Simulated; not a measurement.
# SiTa4Se8, PBEsol: a self-consistent calculation at fixed positions

Program: an electronic-structure code (development build), plane waves with its own PAW datasets. The cell is a known structure type with other elements put in, at an estimated volume. It was generated, and needn't be a real material.

## Input

Lengths are in Å, energies in eV and positions fractional. Keys for the starting density, mixing and convergence are left out.

```yaml
crystal:
  lattice:
    - [0.0, 5.198534, 5.198534]
    - [5.198534, 0.0, 5.198534]
    - [5.198534, 5.198534, 0.0]
  atoms:
    - { symbol: Si, position: [0.0, 0.0, 0.0] }
    - { symbol: Ta, position: [0.60247, 0.60247, 0.60247] }
    - { symbol: Ta, position: [0.19259, 0.60247, 0.60247] }
    - { symbol: Ta, position: [0.60247, 0.60247, 0.19259] }
    - { symbol: Ta, position: [0.60247, 0.19259, 0.60247] }
    - { symbol: Se, position: [0.3643, 0.3643, 0.3643] }
    - { symbol: Se, position: [0.9071, 0.3643, 0.3643] }
    - { symbol: Se, position: [0.3643, 0.3643, 0.9071] }
    - { symbol: Se, position: [0.3643, 0.9071, 0.3643] }
    - { symbol: Se, position: [0.8646, 0.8646, 0.8646] }
    - { symbol: Se, position: [0.4062, 0.8646, 0.8646] }
    - { symbol: Se, position: [0.8646, 0.8646, 0.4062] }
    - { symbol: Se, position: [0.8646, 0.4062, 0.8646] }
kpoints:
  mp_grid: { grid: [3, 3, 3], shift: [0.0, 0.0, 0.0] }
magnetization:
  spin_polarized: false
scf:
  occupations: { method: fermi_dirac }
  lower_state_search: "off"
hamiltonian:
  pseudopotentials: { kind: paw }
  xc: pbesol
total_charge: 1
basis:
  ecutwfc: 420
```

## Result

- Free energy: -83261.6404 eV per cell, -6404.7416 eV per atom (its zero depends on the PAW datasets)
- Energy extrapolated to zero smearing: -83261.5539 eV per cell
- Valence electrons: 183
- k-points at the start of the run: 4
- Spin: not polarised

Electrons near each atom are the smooth valence density's integral over a sphere (radii in Å: Si 1.40, Ta 1.40, Se 1.40). The spheres may overlap, only waves up to 11 Å⁻¹ are summed, and the values aren't ionic charges.

| Atom | Electrons |
|---|---|
| Si 1 | 3.20 |
| Ta 2 | 11.24 |
| Ta 3 | 11.24 |
| Ta 4 | 11.24 |
| Ta 5 | 11.24 |
| Se 6 | 15.20 |
| Se 7 | 15.20 |
| Se 8 | 15.20 |
| Se 9 | 15.20 |
| Se 10 | 15.06 |
| Se 11 | 15.06 |
| Se 12 | 15.06 |
| Se 13 | 15.06 |

Long-wave Fourier components of the smooth valence density, as its integral over the cell times exp(-iG·r), in electrons:

| h k l | d, Å | Re | Im |
|---|---|---|---|
| 0 0 1 | 6.003 | -19.1 | 9.03 |
| 0 1 0 | 6.003 | -19.1 | 9.03 |
| 1 0 0 | 6.003 | -19.1 | 9.03 |
| 1 1 1 | 6.003 | -19.1 | -9.03 |
| 0 1 1 | 5.199 | -0.78 | 0.00 |
| 1 0 1 | 5.199 | -0.78 | 0.00 |
| 1 1 0 | 5.199 | -0.78 | 0.00 |
| 0 1 -1 | 3.676 | 5.67 | 0.00 |
| 1 0 -1 | 3.676 | 5.67 | 0.00 |
| 1 1 2 | 3.676 | 5.67 | 0.00 |
| 1 -1 0 | 3.676 | 5.67 | 0.00 |
| 1 2 1 | 3.676 | 5.67 | 0.00 |
| 2 1 1 | 3.676 | 5.67 | 0.00 |
| 0 1 2 | 3.135 | 7.19 | 9.27 |

This state isn't known to be the ground state.
